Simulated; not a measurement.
# CuAl8N9, PBE +U: a self-consistent calculation at fixed positions

Program: an electronic-structure code (development build), plane waves with its own PAW datasets. The cell is a slab in vacuum. It was generated, and needn't be a real material.

## Input

Lengths are in Å, energies in eV and positions fractional. Keys for the starting density, mixing and convergence are left out.

```yaml
crystal:
  lattice:
    - [9.42082777, 0.0, 0.0]
    - [-4.71041388, 8.15867617, 0.0]
    - [0.0, 0.0, 12.0]
  atoms:
    - { symbol: Cu, position: [0.0, 0.0, 0.5], spin: 4.0 }
    - { symbol: Al, position: [0.0, 0.333333333, 0.5] }
    - { symbol: Al, position: [0.0, 0.666666667, 0.5] }
    - { symbol: Al, position: [0.333333333, 0.0, 0.5] }
    - { symbol: Al, position: [0.333333333, 0.333333333, 0.5] }
    - { symbol: Al, position: [0.333333333, 0.666666667, 0.5] }
    - { symbol: Al, position: [0.666666667, 0.0, 0.5] }
    - { symbol: Al, position: [0.666666667, 0.333333333, 0.5] }
    - { symbol: Al, position: [0.666666667, 0.666666667, 0.5] }
    - { symbol: "N", position: [0.117156978, 0.234313955, 0.5] }
    - { symbol: "N", position: [0.111111111, 0.555555556, 0.5] }
    - { symbol: "N", position: [0.117156978, 0.882843022, 0.5] }
    - { symbol: "N", position: [0.444444444, 0.222222222, 0.5] }
    - { symbol: "N", position: [0.444444444, 0.555555556, 0.5] }
    - { symbol: "N", position: [0.444444444, 0.888888889, 0.5] }
    - { symbol: "N", position: [0.777777778, 0.222222222, 0.5] }
    - { symbol: "N", position: [0.777777778, 0.555555556, 0.5] }
    - { symbol: "N", position: [0.765686045, 0.882843022, 0.5] }
kpoints:
  mp_grid: { grid: [3, 3, 1], shift: [0.0, 0.0, 0.0] }
magnetization:
  spin_polarized: true
scf:
  occupations: { method: fermi_dirac }
  lower_state_search: "off"
hamiltonian:
  pseudopotentials: { kind: paw }
  xc: pbe
  hubbard:
    projectors: all-electron-ortho-atomic
    sites: [{ species: Cu, l: d, u_eff: 3.27 }]
basis:
  ecutwfc: 420
```

## Result

- Free energy: -14390.0967 eV per cell, -799.4498 eV per atom (its zero depends on the PAW datasets)
- Valence electrons: 88
- Spin: collinear
- Total spin moment of the cell: about -1.9 μB

Electrons near each atom are the smooth valence density's integral over a sphere (radii in Å: Cu 1.40, Al 1.40, N 1.02). The spheres may overlap, only waves up to 11 Å⁻¹ are summed, and the values aren't ionic charges. The spin moments are the program's own, from other spheres that don't overlap.

| Atom | Electrons | Spin moment, μB |
|---|---|---|
| Cu 1 | 18.99 | -0.58 |
| Al 2 | 3.44 | 0.00 |
| Al 3 | 3.44 | 0.00 |
| Al 4 | 3.44 | 0.00 |
| Al 5 | 3.44 | 0.00 |
| Al 6 | 3.32 | 0.00 |
| Al 7 | 3.44 | 0.00 |
| Al 8 | 3.33 | 0.00 |
| Al 9 | 3.44 | 0.00 |
| N 10 | 5.01 | -0.24 |
| N 11 | 5.09 | -0.04 |
| N 12 | 5.01 | -0.24 |
| N 13 | 5.09 | -0.01 |
| N 14 | 5.09 | -0.04 |
| N 15 | 5.09 | -0.04 |
| N 16 | 5.09 | -0.01 |
| N 17 | 5.09 | -0.01 |
| N 18 | 5.01 | -0.24 |

Eigenvalues of the Hubbard occupation matrices (spin up; spin down):

- Cu 1 3d: 0.74 0.74 0.98 0.98 0.98; 0.98 0.99 0.99 0.99 0.99

Long-wave Fourier components of the smooth valence density, as its integral over the cell times exp(-iG·r), in electrons:

| h k l | d, Å | Re | Im |
|---|---|---|---|
| 0 0 1 | 12.000 | -84.5 | 0.00 |
| 0 1 0 | 8.159 | 15.2 | 0.23 |
| 1 0 0 | 8.159 | 15.2 | -0.23 |
| 1 -1 0 | 8.159 | 15.2 | 0.23 |
| 0 1 1 | 6.747 | -15.1 | -0.22 |
| 0 1 -1 | 6.747 | -15.1 | -0.22 |
| 1 0 1 | 6.747 | -15.1 | 0.22 |
| 1 0 -1 | 6.747 | -15.1 | 0.22 |
| 1 -1 1 | 6.747 | -15.1 | -0.22 |
| 1 -1 -1 | 6.747 | -15.1 | -0.22 |
| 0 0 2 | 6.000 | 75.1 | 0.00 |
| 0 1 2 | 4.834 | 14.7 | 0.20 |
| 0 1 -2 | 4.834 | 14.7 | 0.20 |
| 1 0 2 | 4.834 | 14.7 | -0.20 |

This state isn't known to be the ground state.
